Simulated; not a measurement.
# Bi2TlO4Lu, a composed functional: a self-consistent calculation at fixed positions

Program: an electronic-structure code (development build), plane waves with its own PAW datasets. The cell is a known structure type with other elements put in, then strained and with its atoms displaced. It was generated, and needn't be a real material.

## Input

Lengths are in Å, energies in eV and positions fractional. Keys for the starting density, mixing and convergence are left out.

```yaml
crystal:
  lattice:
    - [3.660842, 0.010386, 0.062413]
    - [0.010386, 3.68396, 0.073713]
    - [0.153869, 0.181728, 9.479929]
  atoms:
    - { symbol: Bi, position: [0.490903, 0.484247, 0.728248] }
    - { symbol: Bi, position: [0.495975, 0.508064, 0.256377] }
    - { symbol: Tl, position: [0.998987, 0.009028, 0.490179] }
    - { symbol: O, position: [0.482294, 0.979537, 0.856711] }
    - { symbol: O, position: [0.004972, 0.487919, 0.86153] }
    - { symbol: O, position: [0.501127, 0.030345, 0.143257] }
    - { symbol: O, position: [0.987508, 0.512894, 0.144256] }
    - { symbol: Lu, position: [0.005945, 0.99655, 0.011872] }
kpoints:
  mp_grid: { grid: [5, 5, 2], shift: [0.0, 0.5, 0.0] }
magnetization:
  spin_polarized: false
scf:
  occupations: { method: fermi_dirac, width: 0.0675 }
  lower_state_search: "off"
hamiltonian:
  pseudopotentials: { kind: paw }
  xc: { exchange: { rpw86: 0.14, rpbe: 0.86 }, correlation: lda }
basis:
  ecutwfc: 420
```

## Result

- Free energy: -53751.0194 eV per cell, -6718.8774 eV per atom (its zero depends on the PAW datasets)
- Energy extrapolated to zero smearing: -53750.9927 eV per cell
- Valence electrons: 92
- k-points at the start of the run: 26
- Spin: not polarised

Electrons near each atom are the smooth valence density's integral over a sphere (radii in Å: Bi 1.40, Tl 1.40, O 0.95, Lu 1.40). The spheres may overlap, only waves up to 11 Å⁻¹ are summed, and the values aren't ionic charges.

| Atom | Electrons |
|---|---|
| Bi 1 | 12.87 |
| Bi 2 | 13.07 |
| Tl 3 | 11.36 |
| O 4 | 5.78 |
| O 5 | 5.78 |
| O 6 | 5.89 |
| O 7 | 5.90 |
| Lu 8 | 23.18 |

Long-wave Fourier components of the smooth valence density, as its integral over the cell times exp(-iG·r), in electrons:

| h k l | d, Å | Re | Im |
|---|---|---|---|
| 0 0 1 | 9.470 | 23.9 | -2.71 |
| 0 0 2 | 4.735 | 4.03 | -3.82 |
| 0 1 0 | 3.682 | 8.59 | -0.79 |
| 1 0 0 | 3.659 | 8.64 | -1.72 |
| 0 1 1 | 3.478 | 12.9 | -0.85 |
| 1 0 1 | 3.452 | 13.5 | -2.69 |
| 0 1 -1 | 3.387 | 11.5 | 2.35 |
| 1 0 -1 | 3.376 | 11.3 | 1.01 |
| 0 0 3 | 3.157 | -2.30 | -4.16 |
| 0 1 2 | 2.963 | 37.9 | 0.07 |
| 1 0 2 | 2.943 | 39.7 | -0.06 |
| 0 1 -2 | 2.853 | 38.3 | 0.63 |
| 1 0 -2 | 2.850 | 37.1 | 0.24 |
| 1 1 0 | 2.602 | 18.5 | -0.02 |

This state isn't known to be the ground state.
